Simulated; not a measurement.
# PdF5Cu, LDA: a self-consistent calculation at fixed positions

Program: an electronic-structure code (development build), plane waves with its own PAW datasets. The cell is a known structure type with other elements put in, at an estimated volume. It was generated, and needn't be a real material.

## Input

Lengths are in Å, energies in eV and positions fractional. Keys for the starting density, mixing and convergence are left out.

```yaml
crystal:
  lattice:
    - [5.482423, 0.0, 0.0]
    - [0.031839, 4.930715, 0.0]
    - [-0.55973, -1.106447, 3.455372]
  atoms:
    - { symbol: Pd, position: [0.0, 0.0, 0.0] }
    - { symbol: F, position: [0.1389, 0.2717, 0.8031] }
    - { symbol: F, position: [0.8611, 0.7283, 0.1969] }
    - { symbol: F, position: [0.5, 0.5, 0.5] }
    - { symbol: F, position: [0.686, 0.1416, 0.8871] }
    - { symbol: F, position: [0.314, 0.8584, 0.1129] }
    - { symbol: Cu, position: [0.5, 0.5, 0.0] }
kpoints:
  mp_grid: { grid: [4, 4, 5], shift: [0.0, 0.0, 0.5] }
magnetization:
  spin_polarized: false
scf:
  occupations: { method: fermi_dirac, width: 0.0732 }
  lower_state_search: "off"
hamiltonian:
  pseudopotentials: { kind: paw }
  xc: lda
basis:
  ecutwfc: 420
```

## Result

- Free energy: -17363.6465 eV per cell, -2480.5209 eV per atom (its zero depends on the PAW datasets)
- Energy extrapolated to zero smearing: -17363.5808 eV per cell
- Valence electrons: 72
- k-points at the start of the run: 42
- Spin: not polarised

Electrons near each atom are the smooth valence density's integral over a sphere (radii in Å: Pd 1.40, F 0.96, Cu 1.40). The spheres may overlap, only waves up to 11 Å⁻¹ are summed, and the values aren't ionic charges.

| Atom | Electrons |
|---|---|
| Pd 1 | 17.76 |
| F 2 | 6.64 |
| F 3 | 6.64 |
| F 4 | 6.70 |
| F 5 | 6.68 |
| F 6 | 6.68 |
| Cu 7 | 19.01 |

Long-wave Fourier components of the smooth valence density, as its integral over the cell times exp(-iG·r), in electrons:

| h k l | d, Å | Re | Im |
|---|---|---|---|
| 1 0 0 | 5.413 | -5.03 | 0.00 |
| 0 1 0 | 4.696 | -2.08 | 0.00 |
| 1 -1 0 | 3.623 | 30.8 | 0.00 |
| 1 1 0 | 3.476 | 29.2 | 0.00 |
| 0 0 1 | 3.455 | 34.3 | 0.00 |
| 0 1 -1 | 3.306 | -8.44 | 0.00 |
| 1 0 -1 | 3.147 | 0.41 | 0.00 |
| 1 1 -1 | 2.987 | 21.8 | 0.00 |
| 1 0 1 | 2.724 | 2.32 | 0.00 |
| 2 0 0 | 2.707 | 20.5 | 0.00 |
| 1 -1 1 | 2.680 | 4.93 | 0.00 |
| 0 1 1 | 2.449 | 18.9 | 0.00 |
| 2 -1 0 | 2.389 | 2.34 | 0.00 |
| 1 -1 -1 | 2.353 | 20.4 | 0.00 |

This state isn't known to be the ground state.
